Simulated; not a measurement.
# Na2TeC2, a composed functional: a self-consistent calculation at fixed positions

Program: an electronic-structure code (development build), plane waves with its own PAW datasets. The cell is strained, with displaced atoms. It was generated, and needn't be a real material.

## Input

Lengths are in Å, energies in eV and positions fractional. Keys for the starting density, mixing and convergence are left out.

```yaml
crystal:
  lattice:
    - [-2.967502, 2.996252, 2.946036]
    - [3.036263, -2.984068, 3.002599]
    - [2.894635, 2.9112, -2.933854]
  atoms:
    - { symbol: Na, position: [0.749411, 0.250305, 0.496183] }
    - { symbol: Na, position: [0.248828, 0.75539, 0.499583] }
    - { symbol: Te, position: [0.496269, 0.494645, 0.997658] }
    - { symbol: C, position: [0.896236, 0.896081, 0.998351] }
    - { symbol: C, position: [0.105557, 0.10596, 0.003624] }
kpoints:
  mp_grid: { grid: [3, 3, 3], shift: [0, 0, 0] }
magnetization:
  spin_polarized: false
scf:
  occupations: { method: fermi_dirac, width: 0.0764 }
hamiltonian:
  pseudopotentials: { kind: paw }
  xc:
    exchange: hjs_pbesol
    correlation: pbesol
    exx: { coeff: 0.163, omega: 0.217 }
basis:
  ecutwfc: 420
```

## Result

The hybrid ran on the mesh above. Its free energy and density were then corrected to a 4×4×4 mesh, by adding the change that a PBEsol run showed between the two meshes.

- Free energy: -10367.5559 eV per cell, -2073.5112 eV per atom (its zero depends on the PAW datasets)
- Valence electrons: 42
- k-points at the start of the run: 14
- Spin: not polarised

Electrons near each atom are the smooth valence density's integral over a sphere (radii in Å: Na 1.40, Te 1.40, C 1.06). The spheres may overlap, only waves up to 11 Å⁻¹ are summed, and the values aren't ionic charges.

| Atom | Electrons |
|---|---|
| Na 1 | 8.18 |
| Na 2 | 8.18 |
| Te 3 | 14.13 |
| C 4 | 4.23 |
| C 5 | 4.24 |

Long-wave Fourier components of the smooth valence density, as its integral over the cell times exp(-iG·r), in electrons:

| h k l | d, Å | Re | Im |
|---|---|---|---|
| 0 1 0 | 4.248 | -6.82 | -0.43 |
| 1 -1 0 | 4.237 | 3.36 | -0.47 |
| 1 0 0 | 4.200 | -6.98 | -0.30 |
| 0 1 -1 | 4.181 | -7.02 | -0.22 |
| 1 0 -1 | 4.151 | -7.09 | -0.09 |
| 0 0 1 | 4.133 | 3.18 | -0.06 |
| 1 1 -1 | 2.974 | -2.36 | 0.74 |
| 1 -1 -1 | 2.964 | 26.9 | -0.06 |
| 1 -1 1 | 2.953 | 26.8 | 0.50 |
| 1 -2 0 | 2.458 | -5.16 | 0.33 |
| 0 2 -1 | 2.449 | 20.9 | -0.20 |
| 1 -2 1 | 2.441 | -4.41 | 0.24 |
| 1 1 0 | 2.436 | 20.7 | 0.28 |
| 2 -1 0 | 2.430 | -4.94 | -0.12 |

This state isn't known to be the ground state.
